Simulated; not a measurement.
# P2O6ZrH2, PBEsol: a self-consistent calculation at fixed positions

Program: an electronic-structure code (development build), plane waves with its own PAW datasets. The cell is a crystal's, with a point defect. It was generated, and needn't be a real material.

## Input

Lengths are in Å, energies in eV and positions fractional. Keys for the starting density, mixing and convergence are left out.

```yaml
crystal:
  lattice:
    - [5.450258, -0.160537, -0.105039]
    - [-2.864158, 4.535185, 0.00585]
    - [-0.10816, -0.05549, 5.468242]
  atoms:
    - { symbol: P, position: [0.31618, 0.665146, 0.297709] }
    - { symbol: O, position: [0.662626, 0.333421, 0.712988] }
    - { symbol: Zr, position: [0.001098, 0.993742, 0.999144] }
    - { symbol: H, position: [0.33336, 0.6825, 0.54956] }
    - { symbol: H, position: [0.650256, 0.330788, 0.450408] }
    - { symbol: O, position: [0.183786, 0.827392, 0.217046] }
    - { symbol: O, position: [0.177906, 0.365894, 0.209876] }
    - { symbol: O, position: [0.629463, 0.806388, 0.214845] }
    - { symbol: P, position: [0.827209, 0.175534, 0.785803] }
    - { symbol: O, position: [0.809984, 0.63938, 0.792635] }
    - { symbol: O, position: [0.37201, 0.188567, 0.78779] }
kpoints:
  mp_grid: { grid: [4, 4, 4], shift: [0.5, 0.0, 0.0] }
magnetization:
  spin_polarized: false
scf:
  occupations: { method: fermi_dirac }
  lower_state_search: "off"
hamiltonian:
  pseudopotentials: { kind: paw }
  xc: pbesol
basis:
  ecutwfc: 420
```

## Result

- Free energy: -8993.6276 eV per cell, -817.6025 eV per atom (its zero depends on the PAW datasets)
- Energy extrapolated to zero smearing: -8993.5540 eV per cell
- Valence electrons: 60
- k-points at the start of the run: 32
- Spin: not polarised

Electrons near each atom are the smooth valence density's integral over a sphere (radii in Å: P 1.39, O 0.95, Zr 1.40, H 0.66). The spheres may overlap, only waves up to 11 Å⁻¹ are summed, and the values aren't ionic charges.

| Atom | Electrons |
|---|---|
| P 1 | 9.91 |
| O 2 | 6.05 |
| Zr 3 | 11.06 |
| H 4 | 0.79 |
| H 5 | 0.45 |
| O 6 | 6.00 |
| O 7 | 6.08 |
| O 8 | 5.92 |
| P 9 | 6.02 |
| O 10 | 5.79 |
| O 11 | 5.76 |

Long-wave Fourier components of the smooth valence density, as its integral over the cell times exp(-iG·r), in electrons:

| h k l | d, Å | Re | Im |
|---|---|---|---|
| 0 0 1 | 5.464 | 12.8 | -0.16 |
| 1 -1 0 | 4.772 | 7.61 | -3.26 |
| 1 0 0 | 4.519 | 4.43 | -0.57 |
| 0 1 0 | 4.448 | 4.62 | 0.86 |
| 1 -1 -1 | 3.636 | -6.89 | -1.36 |
| 1 0 -1 | 3.561 | 22.0 | 2.01 |
| 1 -1 1 | 3.554 | 25.9 | 0.66 |
| 0 1 -1 | 3.488 | -4.85 | 2.74 |
| 0 1 1 | 3.412 | 20.7 | -1.12 |
| 1 0 1 | 3.409 | -4.68 | -3.00 |
| 0 0 2 | 2.732 | -17.8 | -1.93 |
| 2 -1 0 | 2.720 | 6.03 | 2.17 |
| 1 -2 0 | 2.673 | 5.65 | -0.41 |
| 1 1 0 | 2.539 | 0.73 | -0.15 |

This state isn't known to be the ground state.
